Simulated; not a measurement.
# FeSe, HSE06: a self-consistent calculation at fixed positions

Program: an electronic-structure code (development build), plane waves with its own PAW datasets. The cell is a known structure type with other elements put in, at an estimated volume. It was generated, and needn't be a real material.

## Input

Lengths are in Å, energies in eV and positions fractional. Keys for the starting density, mixing and convergence are left out.

```yaml
crystal:
  lattice:
    - [0.0, 2.758201, 2.758201]
    - [2.758201, 0.0, 2.758201]
    - [2.758201, 2.758201, 0.0]
  atoms:
    - { symbol: Fe, position: [0.0, 0.0, 0.0], spin: 4.0 }
    - { symbol: Se, position: [0.25, 0.25, 0.25] }
kpoints:
  mp_grid: { grid: [3, 3, 3], shift: [0, 0, 0] }
magnetization:
  spin_polarized: true
scf:
  occupations: { method: fermi_dirac }
hamiltonian:
  pseudopotentials: { kind: paw }
  xc: hse06
basis:
  ecutwfc: 420
```

## Result

The hybrid ran on the mesh above. Its free energy and density were then corrected to a 6×6×6 mesh, by adding the change that a PBE run showed between the two meshes.

- Free energy: -9950.3460 eV per cell, -4975.1730 eV per atom (its zero depends on the PAW datasets)
- Valence electrons: 32
- Spin: collinear
- Total spin moment of the cell: about 4.6 μB

Electrons near each atom are the smooth valence density's integral over a sphere (radii in Å: Fe 1.40, Se 1.40). The spheres may overlap, only waves up to 11 Å⁻¹ are summed, and the values aren't ionic charges. The spin moments are the program's own, from other spheres that don't overlap.

| Atom | Electrons | Spin moment, μB |
|---|---|---|
| Fe 1 | 15.36 | 3.47 |
| Se 2 | 15.46 | 0.12 |

Long-wave Fourier components of the smooth valence density, as the integral over the cell of the density times exp(-iG·r), in electrons:

| h k l | d, Å | Re | Im |
|---|---|---|---|
| 0 0 1 | 3.185 | 11.6 | -11.4 |
| 0 1 0 | 3.185 | 11.6 | -11.4 |
| 1 0 0 | 3.185 | 11.6 | -11.4 |
| 1 1 1 | 3.185 | 11.6 | 11.4 |
| 0 1 1 | 2.758 | 0.55 | 0.00 |
| 1 0 1 | 2.758 | 0.40 | 0.00 |
| 1 1 0 | 2.758 | 0.40 | 0.00 |
| 0 1 -1 | 1.950 | 15.7 | 0.00 |
| 1 0 -1 | 1.950 | 15.9 | 0.00 |
| 1 1 2 | 1.950 | 15.9 | 0.00 |
| 1 -1 0 | 1.950 | 15.9 | 0.00 |
| 1 2 1 | 1.950 | 15.9 | 0.00 |
| 2 1 1 | 1.950 | 15.7 | 0.00 |
| 0 1 2 | 1.663 | 7.01 | 6.30 |

This state isn't known to be the ground state. The atoms' spin moments are those before the correction to the finer mesh.
